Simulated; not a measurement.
# CsF6Nb, r2SCAN +U: a self-consistent calculation at fixed positions

Program: an electronic-structure code (development build), plane waves with its own PAW datasets. The cell is strained, with displaced atoms. It was generated, and needn't be a real material.

## Input

Lengths are in Å, energies in eV and positions fractional. Keys for the starting density, mixing and convergence are left out.

```yaml
crystal:
  lattice:
    - [4.022269, 2.194952, 2.647158]
    - [-3.98827, 2.142655, 2.641657]
    - [-0.028291, -4.440659, 2.730417]
  atoms:
    - { symbol: Cs, position: [0.978183, 0.995908, 0.006785] }
    - { symbol: F, position: [0.18838, 0.55264, 0.308327] }
    - { symbol: F, position: [0.300508, 0.203094, 0.562987] }
    - { symbol: F, position: [0.568777, 0.309747, 0.224275] }
    - { symbol: F, position: [0.793734, 0.416816, 0.703936] }
    - { symbol: F, position: [0.697464, 0.789244, 0.417111] }
    - { symbol: F, position: [0.436244, 0.691306, 0.799117] }
    - { symbol: Nb, position: [0.485883, 0.514122, 0.479412] }
kpoints:
  mp_grid: { grid: [4, 4, 4], shift: [0.0, 0.0, 0.0] }
magnetization:
  spin_polarized: true
scf:
  occupations: { method: fermi_dirac }
hamiltonian:
  pseudopotentials: { kind: paw }
  xc: r2scan
  hubbard:
    projectors: all-electron-ortho-atomic
    sites: [{ species: Nb, l: d, u_eff: 0.62 }]
    double_counting: amf
basis:
  ecutwfc: 500
```

## Result

- Free energy: -15116.9588 eV per cell, -1889.6199 eV per atom (its zero depends on the PAW datasets)
- Energy extrapolated to zero smearing: -15116.9588 eV per cell
- Valence electrons: 64
- k-points at the start of the run: 36
- Spin: collinear, with every site's spin moment under 0.01 μB

Electrons near each atom are the smooth valence density's integral over a sphere (radii in Å: Cs 1.40, F 0.96, Nb 1.40). The spheres may overlap, only waves up to 11 Å⁻¹ are summed, and the values aren't ionic charges.

| Atom | Electrons |
|---|---|
| Cs 1 | 6.69 |
| F 2 | 6.83 |
| F 3 | 6.80 |
| F 4 | 6.84 |
| F 5 | 6.73 |
| F 6 | 6.86 |
| F 7 | 6.77 |
| Nb 8 | 13.19 |

Eigenvalues of the Hubbard occupation matrices (spin up; spin down):

- Nb 8 4d: 0.24 0.25 0.26 0.30 0.31; 0.24 0.25 0.26 0.30 0.31

Long-wave Fourier components of the smooth valence density, as the integral over the cell of the density times exp(-iG·r), in electrons:

| h k l | d, Å | Re | Im |
|---|---|---|---|
| 1 0 0 | 5.195 | -15.6 | 0.40 |
| 0 0 1 | 5.165 | -16.5 | -2.08 |
| 0 1 0 | 5.153 | -16.8 | -0.14 |
| 1 -1 0 | 4.005 | 14.0 | 2.07 |
| 1 0 -1 | 3.882 | 13.2 | 1.10 |
| 0 1 -1 | 3.838 | 13.0 | -0.41 |
| 0 1 1 | 3.483 | 10.0 | 1.80 |
| 1 0 1 | 3.477 | 9.75 | 2.16 |
| 1 1 0 | 3.389 | 8.76 | 0.17 |
| 1 -1 -1 | 3.179 | -9.20 | 1.84 |
| 1 -1 1 | 3.151 | -9.62 | -2.01 |
| 1 1 -1 | 3.027 | -9.73 | -1.17 |
| 1 1 1 | 2.672 | 23.5 | 0.60 |
| 2 0 0 | 2.598 | -1.66 | 0.37 |

This state isn't known to be the ground state.
